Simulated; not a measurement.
# RbF, r2SCANh: a self-consistent calculation at fixed positions

Program: an electronic-structure code (development build), plane waves with its own PAW datasets. The cell is strained, with displaced atoms. It was generated, and needn't be a real material.

## Input

Lengths are in Å, energies in eV and positions fractional. Keys for the starting density, mixing and convergence are left out.

```yaml
crystal:
  lattice:
    - [-0.02648, 2.812376, 2.794565]
    - [2.818369, -0.026998, 2.795083]
    - [2.828355, 2.82288, -0.036984]
  atoms:
    - { symbol: Rb, position: [0.948027, 0.037936, 0.023457] }
    - { symbol: F, position: [0.41452, 0.536314, 0.570386] }
kpoints:
  mp_grid: { grid: [3, 3, 3], shift: [0, 0, 0] }
magnetization:
  spin_polarized: false
scf:
  occupations: { method: fermi_dirac }
hamiltonian:
  pseudopotentials: { kind: paw }
  xc: r2scanh
basis:
  ecutwfc: 500
```

## Result

The hybrid ran on the mesh above. Its free energy and density were then corrected to a 6×6×6 mesh, by adding the change that an r2SCAN run showed between the two meshes.

- Free energy: -4090.2793 eV per cell, -2045.1397 eV per atom (its zero depends on the PAW datasets)
- Valence electrons: 16
- k-points at the start of the run: 14
- Spin: not polarised

Electrons near each atom are the smooth valence density's integral over a sphere (radii in Å: Rb 1.40, F 0.96). The spheres may overlap, only waves up to 11 Å⁻¹ are summed, and the values aren't ionic charges.

| Atom | Electrons |
|---|---|
| Rb 1 | 7.48 |
| F 2 | 6.72 |

Long-wave Fourier components of the smooth valence density, as the integral over the cell of the density times exp(-iG·r), in electrons:

| h k l | d, Å | Re | Im |
|---|---|---|---|
| 0 0 1 | 3.287 | -0.70 | 1.83 |
| 0 1 0 | 3.271 | -1.20 | 0.23 |
| 1 0 0 | 3.270 | -0.65 | -1.51 |
| 1 1 1 | 3.229 | -1.21 | 0.50 |
| 0 1 1 | 2.836 | 7.88 | -4.86 |
| 1 0 1 | 2.831 | 9.25 | 1.21 |
| 1 1 0 | 2.813 | 9.00 | 1.99 |
| 1 0 -1 | 2.010 | 3.89 | 4.18 |
| 1 -1 0 | 2.010 | 4.46 | 3.77 |
| 0 1 -1 | 2.009 | 5.76 | 0.69 |
| 1 1 2 | 1.998 | 5.12 | -2.55 |
| 1 2 1 | 1.984 | 5.40 | -1.92 |
| 2 1 1 | 1.982 | 5.34 | 2.02 |
| 1 -1 -1 | 1.716 | -0.38 | -2.38 |

This state isn't known to be the ground state.
